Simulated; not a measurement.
# Ba2RuO6W, a composed functional: a self-consistent calculation at fixed positions

Program: an electronic-structure code (development build), plane waves with its own PAW datasets. The cell is a known structure type with other elements put in, at an estimated volume. It was generated, and needn't be a real material.

## Input

Lengths are in Å, energies in eV and positions fractional. Keys for the starting density, mixing and convergence are left out.

```yaml
crystal:
  lattice:
    - [0.0, 4.10017277, 4.10017277]
    - [4.10017277, 0.0, 4.10017277]
    - [4.10017277, 4.10017277, 0.0]
  atoms:
    - { symbol: Ba, position: [0.25, 0.25, 0.25] }
    - { symbol: Ba, position: [0.75, 0.75, 0.75] }
    - { symbol: Ru, position: [0.0, 0.0, 0.0] }
    - { symbol: O, position: [0.738, 0.262, 0.262] }
    - { symbol: O, position: [0.262, 0.738, 0.262] }
    - { symbol: O, position: [0.262, 0.738, 0.738] }
    - { symbol: O, position: [0.738, 0.262, 0.738] }
    - { symbol: O, position: [0.262, 0.262, 0.738] }
    - { symbol: O, position: [0.738, 0.738, 0.262] }
    - { symbol: W, position: [0.5, 0.5, 0.5] }
kpoints:
  mp_grid: { grid: [4, 4, 4], shift: [0.0, 0.0, 0.0] }
magnetization:
  spin_polarized: false
scf:
  occupations: { method: gaussian, width: 0.0426 }
  lower_state_search: "off"
hamiltonian:
  pseudopotentials: { kind: paw }
  xc: { exchange: slater, correlation: none }
basis:
  ecutwfc: 420
```

## Result

- Free energy: -30078.9382 eV per cell, -3007.8938 eV per atom (its zero depends on the PAW datasets)
- Energy extrapolated to zero smearing: -30078.9382 eV per cell
- Valence electrons: 86
- k-points at the start of the run: 8
- Spin: not polarised

Electrons near each atom are the smooth valence density's integral over a sphere (radii in Å: Ba 1.40, Ru 1.40, O 0.95, W 1.40). The spheres may overlap, only waves up to 11 Å⁻¹ are summed, and the values aren't ionic charges.

| Atom | Electrons |
|---|---|
| Ba 1 | 7.37 |
| Ba 2 | 7.37 |
| Ru 3 | 15.07 |
| O 4 | 5.66 |
| O 5 | 5.66 |
| O 6 | 5.66 |
| O 7 | 5.66 |
| O 8 | 5.66 |
| O 9 | 5.66 |
| W 10 | 13.31 |

Long-wave Fourier components of the smooth valence density, as its integral over the cell times exp(-iG·r), in electrons:

| h k l | d, Å | Re | Im |
|---|---|---|---|
| 0 0 1 | 4.734 | 0.03 | 0.00 |
| 0 1 0 | 4.734 | 0.03 | 0.00 |
| 1 0 0 | 4.734 | 0.03 | 0.00 |
| 1 1 1 | 4.734 | 0.03 | 0.00 |
| 0 1 1 | 4.100 | 20.9 | 0.00 |
| 1 0 1 | 4.100 | 20.9 | 0.00 |
| 1 1 0 | 4.100 | 20.9 | 0.00 |
| 0 1 -1 | 2.899 | 13.9 | 0.00 |
| 1 0 -1 | 2.899 | 13.9 | 0.00 |
| 1 1 2 | 2.899 | 13.9 | 0.00 |
| 1 2 1 | 2.899 | 13.9 | 0.00 |
| 1 -1 0 | 2.899 | 13.9 | 0.00 |
| 2 1 1 | 2.899 | 13.9 | 0.00 |
| 1 1 -1 | 2.473 | 2.82 | 0.00 |

This state isn't known to be the ground state.
